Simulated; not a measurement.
# GaBi, a composed functional: a self-consistent calculation at fixed positions

Program: an electronic-structure code (development build), plane waves with its own PAW datasets. The cell is a known structure type with other elements put in, then strained and with its atoms displaced. It was generated, and needn't be a real material.

## Input

Lengths are in Å, energies in eV and positions fractional. Keys for the starting density, mixing and convergence are left out.

```yaml
crystal:
  lattice:
    - [1.997471, 3.453635, -0.05787]
    - [-2.019157, 3.466156, -0.041414]
    - [-0.007538, -2.358036, 3.645566]
  atoms:
    - { symbol: Ga, position: [0.98074, 0.935324, 0.012847] }
    - { symbol: Bi, position: [0.460031, 0.507938, 0.458363] }
kpoints:
  mp_grid: { grid: [6, 5, 5], shift: [0.0, 0.0, 0.0] }
magnetization:
  spin_polarized: false
scf:
  occupations: { method: fermi_dirac }
  lower_state_search: "off"
hamiltonian:
  pseudopotentials: { kind: paw }
  xc: { exchange: r2scan, correlation: pbesol }
basis:
  ecutwfc: 500
```

## Result

- Free energy: -16220.6491 eV per cell, -8110.3246 eV per atom (its zero depends on the PAW datasets)
- Energy extrapolated to zero smearing: -16220.6325 eV per cell
- Valence electrons: 28
- k-points at the start of the run: 76
- Spin: not polarised

Electrons near each atom are the smooth valence density's integral over a sphere (radii in Å: Ga 1.40, Bi 1.40). The spheres may overlap, only waves up to 11 Å⁻¹ are summed, and the values aren't ionic charges.

| Atom | Electrons |
|---|---|
| Ga 1 | 11.98 |
| Bi 2 | 12.94 |

Long-wave Fourier components of the smooth valence density, as its integral over the cell times exp(-iG·r), in electrons:

| h k l | d, Å | Re | Im |
|---|---|---|---|
| 0 0 1 | 3.611 | 0.80 | -3.24 |
| 1 1 -1 | 3.323 | -0.90 | 6.01 |
| 0 1 0 | 3.309 | 0.04 | 4.21 |
| 1 0 0 | 3.279 | 1.05 | -1.00 |
| 1 0 -1 | 2.947 | 16.5 | 1.73 |
| 0 1 -1 | 2.939 | 15.3 | 1.85 |
| 1 1 0 | 2.878 | 15.0 | 5.98 |
| 1 1 -2 | 2.163 | 10.4 | 3.12 |
| 0 1 1 | 2.131 | 11.6 | 3.35 |
| 1 0 1 | 2.112 | 11.3 | 2.61 |
| 1 -1 0 | 2.008 | 10.9 | -0.67 |
| 1 2 -1 | 2.005 | 8.01 | 5.45 |
| 2 1 -1 | 1.994 | 9.41 | 5.45 |
| 1 0 -2 | 1.855 | 2.65 | 2.84 |

This state isn't known to be the ground state.
